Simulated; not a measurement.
# Lu2O2Ni2, PBE with spin-orbit coupling: a self-consistent calculation at fixed positions

Program: an electronic-structure code (development build), plane waves with its own PAW datasets. The cell is a known structure type with other elements put in, then strained and with its atoms displaced. It was generated, and needn't be a real material.

## Input

Lengths are in Å, energies in eV and positions fractional. Keys for the starting density, mixing and convergence are left out.

```yaml
crystal:
  lattice:
    - [3.675598, 0.054132, -0.054734]
    - [0.054132, 3.479762, 0.027264]
    - [-0.095216, 0.047428, 6.326928]
  atoms:
    - { symbol: Lu, position: [0.067244, 0.485046, 0.217358] }
    - { symbol: Lu, position: [0.50231, 0.974561, 0.812132] }
    - { symbol: O, position: [0.9816, 0.018956, 0.996121] }
    - { symbol: O, position: [0.548423, 0.534495, 0.995077] }
    - { symbol: Ni, position: [0.02903, 0.444221, 0.594919], spin: 2, spin_axis: [-0.01505, 0.0075, 0.99986] }
    - { symbol: Ni, position: [0.498889, 0.004753, 0.364856], spin: 2, spin_axis: [-0.01505, 0.0075, 0.99986] }
kpoints:
  mp_grid: { grid: [5, 5, 3], shift: [0.5, 0.5, 0.5] }
magnetization:
  noncollinear: true
  spin_orbit: true
scf:
  occupations: { method: fermi_dirac }
hamiltonian:
  pseudopotentials: { kind: paw_fr }
  xc: pbe
basis:
  ecutwfc: 420
```

## Result

- Free energy: -42316.1168 eV per cell, -7052.6861 eV per atom (its zero depends on the PAW datasets)
- Energy extrapolated to zero smearing: -42316.0578 eV per cell
- Valence electrons: 98
- k-points at the start of the run: 75
- Spin: spinor wavefunctions, with every site's spin moment under 0.01 μB

Electrons near each atom are the smooth valence density's integral over a sphere (radii in Å: Lu 1.40, O 0.95, Ni 1.38). The spheres may overlap, only waves up to 11 Å⁻¹ are summed, and the values aren't ionic charges.

| Atom | Electrons |
|---|---|
| Lu 1 | 23.31 |
| Lu 2 | 23.50 |
| O 3 | 5.75 |
| O 4 | 5.80 |
| Ni 5 | 17.48 |
| Ni 6 | 17.53 |

Long-wave Fourier components of the smooth valence density, as its integral over the cell times exp(-iG·r), in electrons:

| h k l | d, Å | Re | Im |
|---|---|---|---|
| 0 0 1 | 6.324 | -0.51 | -4.09 |
| 1 0 0 | 3.673 | -1.72 | -8.36 |
| 0 1 0 | 3.478 | 0.80 | -3.78 |
| 1 0 -1 | 3.219 | 0.72 | 17.1 |
| 0 0 2 | 3.162 | -15.9 | 6.91 |
| 1 0 1 | 3.135 | -11.4 | -11.3 |
| 0 1 1 | 3.068 | 2.84 | 20.8 |
| 0 1 -1 | 3.027 | 6.49 | -9.90 |
| 1 1 0 | 2.565 | -47.5 | -1.07 |
| 1 -1 0 | 2.488 | -43.4 | 16.5 |
| 1 0 -2 | 2.433 | 8.91 | 45.4 |
| 1 1 -1 | 2.385 | 8.34 | -2.98 |
| 1 1 1 | 2.369 | 24.2 | 2.43 |
| 1 0 2 | 2.361 | -0.35 | -32.2 |

This state isn't known to be the ground state.
